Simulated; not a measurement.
# Pt2S4PbFe, PBE: a self-consistent calculation at fixed positions

Program: an electronic-structure code (development build), plane waves with its own PAW datasets. The cell is a known structure type with other elements put in, then strained and with its atoms displaced. It was generated, and needn't be a real material.

## Input

Lengths are in Å, energies in eV and positions fractional. Keys for the starting density, mixing and convergence are left out.

```yaml
crystal:
  lattice:
    - [5.559184, 0.016877, 0.045131]
    - [0.016877, 5.500603, 0.248634]
    - [0.045131, 0.248634, 5.457295]
  atoms:
    - { symbol: Pt, position: [0.016831, 0.468283, 0.481645] }
    - { symbol: Pt, position: [0.492296, 0.023725, 0.499618] }
    - { symbol: S, position: [0.28723, 0.246785, 0.238847] }
    - { symbol: S, position: [0.251639, 0.719168, 0.736885] }
    - { symbol: S, position: [0.766596, 0.751245, 0.26152] }
    - { symbol: S, position: [0.716224, 0.248657, 0.725937] }
    - { symbol: Pb, position: [0.009007, 0.016579, 0.99448] }
    - { symbol: Fe, position: [0.508526, 0.457804, 0.993965] }
kpoints:
  mp_grid: { grid: [3, 4, 4], shift: [0.0, 0.0, 0.0] }
magnetization:
  spin_polarized: false
scf:
  occupations: { method: fermi_dirac }
  lower_state_search: "off"
hamiltonian:
  pseudopotentials: { kind: paw }
  xc: pbe
basis:
  ecutwfc: 420
```

## Result

- Free energy: -45039.8252 eV per cell, -5629.9782 eV per atom (its zero depends on the PAW datasets)
- Energy extrapolated to zero smearing: -45039.6962 eV per cell
- Valence electrons: 90
- k-points at the start of the run: 26
- Spin: not polarised

Electrons near each atom are the smooth valence density's integral over a sphere (radii in Å: Pt 1.40, S 1.32, Pb 1.40, Fe 1.40). The spheres may overlap, only waves up to 11 Å⁻¹ are summed, and the values aren't ionic charges.

| Atom | Electrons |
|---|---|
| Pt 1 | 17.04 |
| Pt 2 | 17.27 |
| S 3 | 5.90 |
| S 4 | 5.38 |
| S 5 | 5.45 |
| S 6 | 5.68 |
| Pb 7 | 12.24 |
| Fe 8 | 15.76 |

Long-wave Fourier components of the smooth valence density, as its integral over the cell times exp(-iG·r), in electrons:

| h k l | d, Å | Re | Im |
|---|---|---|---|
| 1 0 0 | 5.559 | -4.75 | -2.26 |
| 0 1 0 | 5.484 | -3.26 | -10.3 |
| 0 0 1 | 5.440 | -6.09 | -0.90 |
| 0 1 1 | 4.050 | -3.31 | 0.47 |
| 1 0 1 | 3.919 | -3.35 | -0.58 |
| 1 1 0 | 3.913 | -4.46 | 4.03 |
| 1 -1 0 | 3.894 | -3.85 | -3.51 |
| 1 0 -1 | 3.857 | -3.56 | 3.36 |
| 0 1 -1 | 3.698 | -3.37 | -0.65 |
| 1 1 1 | 3.298 | 42.0 | 14.8 |
| 1 -1 -1 | 3.249 | 42.8 | 4.86 |
| 1 -1 1 | 3.090 | 40.3 | -13.0 |
| 1 1 -1 | 3.068 | 40.5 | -11.4 |
| 2 0 0 | 2.779 | 29.1 | -2.38 |

This state isn't known to be the ground state.
